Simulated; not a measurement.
# TlS2Cr, r2SCAN +U: a self-consistent calculation at fixed positions

Program: an electronic-structure code (development build), plane waves with its own PAW datasets. The cell is strained, with displaced atoms. It was generated, and needn't be a real material.

## Input

Lengths are in Å, energies in eV and positions fractional. Keys for the starting density, mixing and convergence are left out.

```yaml
crystal:
  lattice:
    - [3.610248, 0.031818, 0.028817]
    - [-1.777569, 3.046673, -0.003038]
    - [-1.736426, 1.032064, 7.401792]
  atoms:
    - { symbol: Tl, position: [0.180913, 0.825664, 0.506278] }
    - { symbol: S, position: [0.385714, 0.604081, 0.173019] }
    - { symbol: Cr, position: [0.029794, 0.973888, 0.008398] }
    - { symbol: S, position: [0.600328, 0.385751, 0.83004] }
kpoints:
  mp_grid: { grid: [6, 6, 3], shift: [0.0, 0.5, 0.5] }
magnetization:
  spin_polarized: true
scf:
  occupations: { method: fermi_dirac }
hamiltonian:
  pseudopotentials: { kind: paw }
  xc: r2scan
  hubbard:
    projectors: all-electron-ortho-atomic
    sites: [{ species: Cr, l: d, u_eff: 4.94 }]
basis:
  ecutwfc: 500
```

## Result

- Free energy: -16653.4334 eV per cell, -4163.3583 eV per atom (its zero depends on the PAW datasets)
- Energy extrapolated to zero smearing: -16653.4285 eV per cell
- Valence electrons: 39
- k-points at the start of the run: 54
- Spin: collinear
- Total spin moment of the cell: about 3.0 μB

Electrons near each atom are the smooth valence density's integral over a sphere (radii in Å: Tl 1.40, S 1.32, Cr 1.40). The spheres may overlap, only waves up to 11 Å⁻¹ are summed, and the values aren't ionic charges. The spin moments are the program's own, from other spheres that don't overlap.

| Atom | Electrons | Spin moment, μB |
|---|---|---|
| Tl 1 | 11.18 | -0.01 |
| S 2 | 5.48 | -0.20 |
| Cr 3 | 13.36 | 3.04 |
| S 4 | 5.43 | -0.20 |

Eigenvalues of the Hubbard occupation matrices (spin up; spin down):

- Cr 3 3d: 0.54 0.55 0.99 0.99 0.99; 0.04 0.05 0.05 0.20 0.20

Long-wave Fourier components of the smooth valence density, as the integral over the cell of the density times exp(-iG·r), in electrons:

| h k l | d, Å | Re | Im |
|---|---|---|---|
| 0 0 1 | 7.412 | 6.44 | -0.27 |
| 0 0 2 | 3.706 | 14.7 | -1.67 |
| 1 0 0 | 3.111 | 7.96 | -8.52 |
| 1 -1 -1 | 3.052 | 8.90 | 2.88 |
| 0 1 0 | 3.031 | 8.24 | 7.65 |
| 1 0 -1 | 3.003 | 7.05 | 4.99 |
| 1 -1 0 | 2.981 | 5.60 | -8.62 |
| 0 1 1 | 2.958 | 6.83 | -4.91 |
| 1 0 1 | 2.751 | 1.95 | 3.56 |
| 1 -1 -2 | 2.687 | 1.03 | -7.39 |
| 0 1 -1 | 2.674 | 1.93 | -3.82 |
| 1 -1 1 | 2.547 | 14.9 | 1.11 |
| 1 0 -2 | 2.541 | 14.6 | -5.44 |
| 0 1 2 | 2.530 | 14.7 | 5.36 |

This state isn't known to be the ground state.
